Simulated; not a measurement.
# Bi4Re4Cu4H2Y2C, PBE: a self-consistent calculation at fixed positions

Program: an electronic-structure code (development build), plane waves with its own PAW datasets. The cell is a stack of two films. It was generated, and needn't be a real material.

## Input

Lengths are in Å, energies in eV and positions fractional. Keys for the starting density, mixing and convergence are left out.

```yaml
crystal:
  lattice:
    - [3.728609, 0.010851, -0.002105]
    - [0.01934, 6.623603, 0.05802]
    - [-0.007605, 0.117619, 13.57339]
  atoms:
    - { symbol: Bi, position: [0.44448, 0.396004, 0.697533] }
    - { symbol: Bi, position: [0.981006, 0.145362, 0.507574] }
    - { symbol: Bi, position: [0.448107, 0.936061, 0.157601] }
    - { symbol: Bi, position: [0.001051, 0.593218, 0.362549] }
    - { symbol: Re, position: [0.479424, 0.760449, 0.445374], spin: 2.0 }
    - { symbol: Re, position: [0.969552, 0.776324, 0.025743], spin: 2.0 }
    - { symbol: Re, position: [0.467044, 0.240205, 0.388954], spin: 2.0 }
    - { symbol: Re, position: [0.977631, 0.281634, 0.104969], spin: 2.0 }
    - { symbol: Cu, position: [0.509597, 0.032214, 0.640887], spin: 1.0 }
    - { symbol: Cu, position: [0.967369, 0.506886, 0.57459], spin: 1.0 }
    - { symbol: Cu, position: [0.468625, 0.506876, 0.221452], spin: 1.0 }
    - { symbol: Cu, position: [0.985084, 0.978911, 0.275663], spin: 1.0 }
    - { symbol: H, position: [0.922524, 0.778034, 0.78598] }
    - { symbol: H, position: [0.412389, 0.585524, 0.889765] }
    - { symbol: "Y", position: [0.902745, 0.447375, 0.796503] }
    - { symbol: "Y", position: [0.36037, 0.971453, 0.865213] }
    - { symbol: C, position: [0.921489, 0.229825, 0.931253] }
kpoints:
  mp_grid: { grid: [5, 3, 2], shift: [0.5, 0.0, 0.5] }
magnetization:
  spin_polarized: true
scf:
  occupations: { method: fermi_dirac, width: 0.1345 }
hamiltonian:
  pseudopotentials: { kind: paw }
  xc: pbe
basis:
  ecutwfc: 420
```

## Result

- Free energy: -127512.9642 eV per cell, -7500.7626 eV per atom (its zero depends on the PAW datasets)
- Energy extrapolated to zero smearing: -127512.5498 eV per cell
- Valence electrons: 224
- k-points at the start of the run: 15
- Spin: collinear

Electrons near each atom are the smooth valence density's integral over a sphere (radii in Å: Bi 1.40, Re 1.40, Cu 1.40, H 0.66, Y 1.40, C 1.06). The spheres may overlap, only waves up to 11 Å⁻¹ are summed, and the values aren't ionic charges. The spin moments are the program's own, from other spheres that don't overlap.

| Atom | Electrons | Spin moment, μB |
|---|---|---|
| Bi 1 | 13.67 | 0.00 |
| Bi 2 | 13.22 | 0.00 |
| Bi 3 | 13.06 | -0.01 |
| Bi 4 | 13.31 | 0.00 |
| Re 5 | 13.64 | 0.01 |
| Re 6 | 13.22 | 0.41 |
| Re 7 | 13.58 | 0.07 |
| Re 8 | 13.03 | 0.45 |
| Cu 9 | 18.41 | 0.00 |
| Cu 10 | 18.59 | 0.00 |
| Cu 11 | 18.37 | 0.01 |
| Cu 12 | 18.63 | 0.00 |
| H 13 | 0.63 | 0.00 |
| H 14 | 0.56 | 0.00 |
| Y 15 | 9.76 | 0.00 |
| Y 16 | 8.83 | -0.01 |
| C 17 | 3.37 | -0.10 |

Long-wave Fourier components of the smooth valence density, as its integral over the cell times exp(-iG·r), in electrons:

| h k l | d, Å | Re | Im |
|---|---|---|---|
| 0 0 1 | 13.572 | -33.2 | -26.9 |
| 0 0 2 | 6.786 | -9.97 | -18.1 |
| 0 1 0 | 6.623 | -0.48 | -9.02 |
| 0 1 1 | 5.993 | 24.0 | 3.11 |
| 0 1 -1 | 5.912 | -5.43 | 16.2 |
| 0 1 2 | 4.782 | -6.70 | 6.90 |
| 0 1 -2 | 4.699 | 17.0 | 5.56 |
| 0 0 3 | 4.524 | 1.34 | 8.75 |
| 0 1 3 | 3.766 | 2.17 | 9.97 |
| 1 0 0 | 3.729 | 4.56 | -2.78 |
| 0 1 -3 | 3.706 | 9.89 | -4.15 |
| 1 0 -1 | 3.596 | 12.2 | 6.16 |
| 1 0 1 | 3.594 | 3.20 | -9.20 |
| 0 0 4 | 3.393 | -10.2 | 0.64 |

This state isn't known to be the ground state.
